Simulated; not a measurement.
# Pd3Tl3Sn3, r2SCAN with spin-orbit coupling: a self-consistent calculation at fixed positions

Program: an electronic-structure code (development build), plane waves with its own PAW datasets. The cell is a known structure type with other elements put in, then strained and with its atoms displaced. It was generated, and needn't be a real material.

## Input

Lengths are in Å, energies in eV and positions fractional. Keys for the starting density, mixing and convergence are left out.

```yaml
crystal:
  lattice:
    - [4.163482, 6.675002, 0.034846]
    - [-3.984924, 6.571911, -0.028192]
    - [0.030518, 0.00186, 3.792149]
  atoms:
    - { symbol: Pd, position: [0.00219, 0.99001, 0.461049] }
    - { symbol: Tl, position: [0.221947, 0.738942, 0.004845] }
    - { symbol: Tl, position: [0.7741, 0.982682, 0.046041] }
    - { symbol: Tl, position: [0.967873, 0.278906, 0.965728] }
    - { symbol: Pd, position: [0.312148, 0.328355, 0.034223] }
    - { symbol: Pd, position: [0.662852, 0.686738, 0.00956] }
    - { symbol: Sn, position: [0.64485, 0.374235, 0.474141] }
    - { symbol: Sn, position: [0.402271, 0.018008, 0.455197] }
    - { symbol: Sn, position: [0.996865, 0.612756, 0.559389] }
kpoints:
  mp_grid: { grid: [3, 3, 5], shift: [0.0, 0.0, 0.5] }
magnetization:
  noncollinear: true
  spin_orbit: true
scf:
  occupations: { method: fermi_dirac }
hamiltonian:
  pseudopotentials: { kind: paw_fr }
  xc: r2scan
basis:
  ecutwfc: 500
```

## Result

- Free energy: -73296.9594 eV per cell, -8144.1066 eV per atom (its zero depends on the PAW datasets)
- Energy extrapolated to zero smearing: -73296.8896 eV per cell
- Valence electrons: 135
- k-points at the start of the run: 23
- Spin: spinor wavefunctions, with every site's spin moment under 0.01 μB

Electrons near each atom are the smooth valence density's integral over a sphere (radii in Å: Pd 1.40, Tl 1.40, Sn 1.40). The spheres may overlap, only waves up to 11 Å⁻¹ are summed, and the values aren't ionic charges.

| Atom | Electrons |
|---|---|
| Pd 1 | 17.57 |
| Tl 2 | 11.43 |
| Tl 3 | 11.53 |
| Tl 4 | 11.42 |
| Pd 5 | 17.18 |
| Pd 6 | 17.17 |
| Sn 7 | 12.12 |
| Sn 8 | 12.10 |
| Sn 9 | 12.18 |

Long-wave Fourier components of the smooth valence density, as its integral over the cell times exp(-iG·r), in electrons:

| h k l | d, Å | Re | Im |
|---|---|---|---|
| 1 0 0 | 7.021 | 11.1 | 3.79 |
| 0 1 0 | 6.859 | 4.88 | 0.96 |
| 1 1 0 | 6.622 | -0.12 | 3.31 |
| 1 -1 0 | 4.073 | 15.7 | -4.86 |
| 2 1 0 | 3.924 | 29.3 | 12.1 |
| 1 2 0 | 3.839 | 13.7 | -0.02 |
| 0 0 1 | 3.792 | 11.0 | -8.65 |
| 2 0 0 | 3.510 | -0.09 | 0.13 |
| 0 2 0 | 3.429 | -0.78 | 4.64 |
| 1 0 1 | 3.356 | -10.3 | 4.31 |
| 0 1 -1 | 3.337 | -10.7 | 10.7 |
| 1 0 -1 | 3.317 | -8.96 | -7.08 |
| 2 2 0 | 3.311 | 12.7 | 1.49 |
| 0 1 1 | 3.300 | -16.2 | -4.97 |

This state isn't known to be the ground state.
